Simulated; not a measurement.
# YOs2Pt2, a composed functional: a self-consistent calculation at fixed positions

Program: an electronic-structure code (development build), plane waves with its own PAW datasets. The cell is a known structure type with other elements put in, at an estimated volume. It was generated, and needn't be a real material.

## Input

Lengths are in Å, energies in eV and positions fractional. Keys for the starting density, mixing and convergence are left out.

```yaml
crystal:
  lattice:
    - [0.0, 4.123102, 0.0]
    - [4.123102, 0.0, 0.0]
    - [2.061551, 2.061551, -4.862517]
  atoms:
    - { symbol: "Y", position: [0.0, 0.0, 0.0] }
    - { symbol: Os, position: [0.375, 0.375, 0.25] }
    - { symbol: Os, position: [0.625, 0.625, 0.75] }
    - { symbol: Pt, position: [0.75, 0.25, 0.5] }
    - { symbol: Pt, position: [0.25, 0.75, 0.5] }
kpoints:
  mp_grid: { grid: [3, 3, 2], shift: [0, 0, 0] }
magnetization:
  spin_polarized: false
scf:
  occupations: { method: fermi_dirac, width: 0.0189 }
hamiltonian:
  pseudopotentials: { kind: paw }
  xc:
    exchange: pbe
    correlation: pbe
    exx: [{ coeff: 0.267, omega: 0.991 }, { coeff: 0.066 }]
basis:
  ecutwfc: 420
```

## Result

The hybrid ran on the mesh above. Its free energy and density were then corrected to a 5×5×4 mesh, by adding the change that a PBE run showed between the two meshes.

- Free energy: -51668.4416 eV per cell, -10333.6883 eV per atom (its zero depends on the PAW datasets)
- Valence electrons: 79
- k-points at the start of the run: 8
- Spin: not polarised

Electrons near each atom are the smooth valence density's integral over a sphere (radii in Å: Y 1.40, Os 1.40, Pt 1.40). The spheres may overlap, only waves up to 11 Å⁻¹ are summed, and the values aren't ionic charges.

| Atom | Electrons |
|---|---|
| Y 1 | 8.90 |
| Os 2 | 15.53 |
| Os 3 | 15.53 |
| Pt 4 | 17.75 |
| Pt 5 | 17.75 |

Long-wave Fourier components of the smooth valence density, as its integral over the cell times exp(-iG·r), in electrons:

| h k l | d, Å | Re | Im |
|---|---|---|---|
| 0 0 1 | 4.862 | -21.3 | 0.00 |
| 0 1 0 | 3.796 | -9.07 | 0.00 |
| 0 1 1 | 3.796 | -9.07 | 0.00 |
| 1 0 0 | 3.796 | -9.07 | 0.00 |
| 1 0 1 | 3.796 | -9.07 | 0.00 |
| 1 1 1 | 2.916 | 1.49 | 0.00 |
| 1 -1 0 | 2.916 | 1.49 | 0.00 |
| 0 1 2 | 2.548 | 14.8 | 0.00 |
| 0 1 -1 | 2.548 | 14.8 | 0.00 |
| 1 0 2 | 2.548 | 14.8 | 0.00 |
| 1 0 -1 | 2.548 | 14.8 | 0.00 |
| 1 1 0 | 2.501 | 21.9 | 0.00 |
| 1 1 2 | 2.501 | 21.9 | 0.00 |
| 1 -1 1 | 2.501 | 21.9 | 0.00 |

This state isn't known to be the ground state.
